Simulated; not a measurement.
# TlTiF3, r2SCAN: a self-consistent calculation at fixed positions

Program: an electronic-structure code (development build), plane waves with its own PAW datasets. The cell is a known structure type with other elements put in, at an estimated volume. It was generated, and needn't be a real material.

## Input

Lengths are in Å, energies in eV and positions fractional. Keys for the starting density, mixing and convergence are left out.

```yaml
crystal:
  lattice:
    - [4.10359145, 0.0, 0.0]
    - [0.0, 4.10359145, 0.0]
    - [0.0, 0.0, 4.10359145]
  atoms:
    - { symbol: Tl, position: [0.0, 0.0, 0.0] }
    - { symbol: Ti, position: [0.5, 0.5, 0.5] }
    - { symbol: F, position: [0.0, 0.5, 0.5] }
    - { symbol: F, position: [0.5, 0.0, 0.5] }
    - { symbol: F, position: [0.5, 0.5, 0.0] }
kpoints:
  mp_grid: { grid: [5, 5, 5], shift: [0.0, 0.0, 0.0] }
magnetization:
  spin_polarized: false
scf:
  occupations: { method: tetrahedron }
  lower_state_search: "off"
hamiltonian:
  pseudopotentials: { kind: paw }
  xc: r2scan
basis:
  ecutwfc: 500
```

## Result

- Free energy: -16395.9251 eV per cell, -3279.1850 eV per atom (its zero depends on the PAW datasets)
- Valence electrons: 46
- k-points at the start of the run: 10
- Spin: not polarised

Electrons near each atom are the smooth valence density's integral over a sphere (radii in Å: Tl 1.40, Ti 1.40, F 0.96). The spheres may overlap, only waves up to 11 Å⁻¹ are summed, and the values aren't ionic charges.

| Atom | Electrons |
|---|---|
| Tl 1 | 11.21 |
| Ti 2 | 11.25 |
| F 3 | 6.76 |
| F 4 | 6.76 |
| F 5 | 6.76 |

Long-wave Fourier components of the smooth valence density, as its integral over the cell times exp(-iG·r), in electrons:

| h k l | d, Å | Re | Im |
|---|---|---|---|
| 0 0 1 | 4.104 | -6.00 | 0.00 |
| 0 1 0 | 4.104 | -6.00 | 0.00 |
| 1 0 0 | 4.104 | -6.00 | 0.00 |
| 0 1 1 | 2.902 | 8.43 | 0.00 |
| 0 1 -1 | 2.902 | 8.43 | 0.00 |
| 1 0 1 | 2.902 | 8.43 | 0.00 |
| 1 0 -1 | 2.902 | 8.43 | 0.00 |
| 1 1 0 | 2.902 | 8.43 | 0.00 |
| 1 -1 0 | 2.902 | 8.43 | 0.00 |
| 1 1 1 | 2.369 | 13.3 | 0.00 |
| 1 1 -1 | 2.369 | 13.3 | 0.00 |
| 1 -1 1 | 2.369 | 13.3 | 0.00 |
| 1 -1 -1 | 2.369 | 13.3 | 0.00 |
| 0 0 2 | 2.052 | 21.5 | 0.00 |

This state isn't known to be the ground state.
